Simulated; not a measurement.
# H8Zr4As, r2SCAN: a self-consistent calculation at fixed positions

Program: an electronic-structure code (development build), plane waves with its own PAW datasets. The cell is a crystal's, with a point defect. It was generated, and needn't be a real material.

## Input

Lengths are in Å, energies in eV and positions fractional. Keys for the starting density, mixing and convergence are left out.

```yaml
crystal:
  lattice:
    - [-5.622356, 1.876805, 2.368715]
    - [3.764561, 0.057475, 4.73077]
    - [-0.019728, 3.617223, 0.060458]
  atoms:
    - { symbol: H, position: [0.131817, 0.198121, 0.426711] }
    - { symbol: H, position: [0.111696, 0.68573, 0.969943] }
    - { symbol: H, position: [0.591267, 0.941612, 0.256541] }
    - { symbol: H, position: [0.632527, 0.471138, 0.727957] }
    - { symbol: H, position: [0.359388, 0.54611, 0.286425] }
    - { symbol: H, position: [0.404042, 0.090973, 0.782267] }
    - { symbol: H, position: [0.868856, 0.293348, 0.079063] }
    - { symbol: H, position: [0.894853, 0.802782, 0.504061] }
    - { symbol: Zr, position: [0.005596, 0.031058, 0.983223] }
    - { symbol: Zr, position: [0.005671, 0.512444, 0.49128] }
    - { symbol: Zr, position: [0.476721, 0.73755, 0.725548] }
    - { symbol: Zr, position: [0.53055, 0.276675, 0.276097] }
    - { symbol: As, position: [0.775739, 0.177535, 0.625007] }
kpoints:
  mp_grid: { grid: [3, 3, 5], shift: [0.5, 0.5, 0.5] }
magnetization:
  spin_polarized: false
scf:
  occupations: { method: fermi_dirac, width: 0.0262 }
  lower_state_search: "off"
hamiltonian:
  pseudopotentials: { kind: paw }
  xc: r2scan
basis:
  ecutwfc: 500
```

## Result

- Free energy: -21773.1325 eV per cell, -1674.8563 eV per atom (its zero depends on the PAW datasets)
- Energy extrapolated to zero smearing: -21773.1300 eV per cell
- Valence electrons: 71
- k-points at the start of the run: 23
- Spin: not polarised

Electrons near each atom are the smooth valence density's integral over a sphere (radii in Å: H 0.66, Zr 1.40, As 1.40). The spheres may overlap, only waves up to 11 Å⁻¹ are summed, and the values aren't ionic charges.

| Atom | Electrons |
|---|---|
| H 1 | 0.69 |
| H 2 | 0.70 |
| H 3 | 0.70 |
| H 4 | 0.70 |
| H 5 | 0.70 |
| H 6 | 0.68 |
| H 7 | 0.73 |
| H 8 | 0.68 |
| Zr 9 | 10.13 |
| Zr 10 | 10.53 |
| Zr 11 | 10.01 |
| Zr 12 | 10.28 |
| As 13 | 15.35 |

Long-wave Fourier components of the smooth valence density, as its integral over the cell times exp(-iG·r), in electrons:

| h k l | d, Å | Re | Im |
|---|---|---|---|
| 1 0 0 | 5.846 | 2.39 | 12.8 |
| 0 1 0 | 5.813 | 3.06 | -13.0 |
| 1 -1 0 | 4.839 | -11.4 | 8.16 |
| 1 1 0 | 3.652 | 14.4 | 2.34 |
| 1 0 1 | 3.483 | -4.68 | -6.51 |
| 0 0 1 | 3.426 | -10.2 | 7.45 |
| 0 1 1 | 3.098 | 3.59 | 9.40 |
| 1 -1 1 | 3.065 | 2.08 | -8.02 |
| 2 -1 0 | 2.957 | -4.20 | -6.61 |
| 1 -2 0 | 2.944 | 13.0 | -1.32 |
| 2 0 0 | 2.923 | 13.2 | 1.85 |
| 1 1 1 | 2.916 | 13.8 | 2.92 |
| 0 2 0 | 2.907 | -6.31 | -10.3 |
| 0 1 -1 | 2.824 | 11.5 | 0.42 |

This state isn't known to be the ground state.
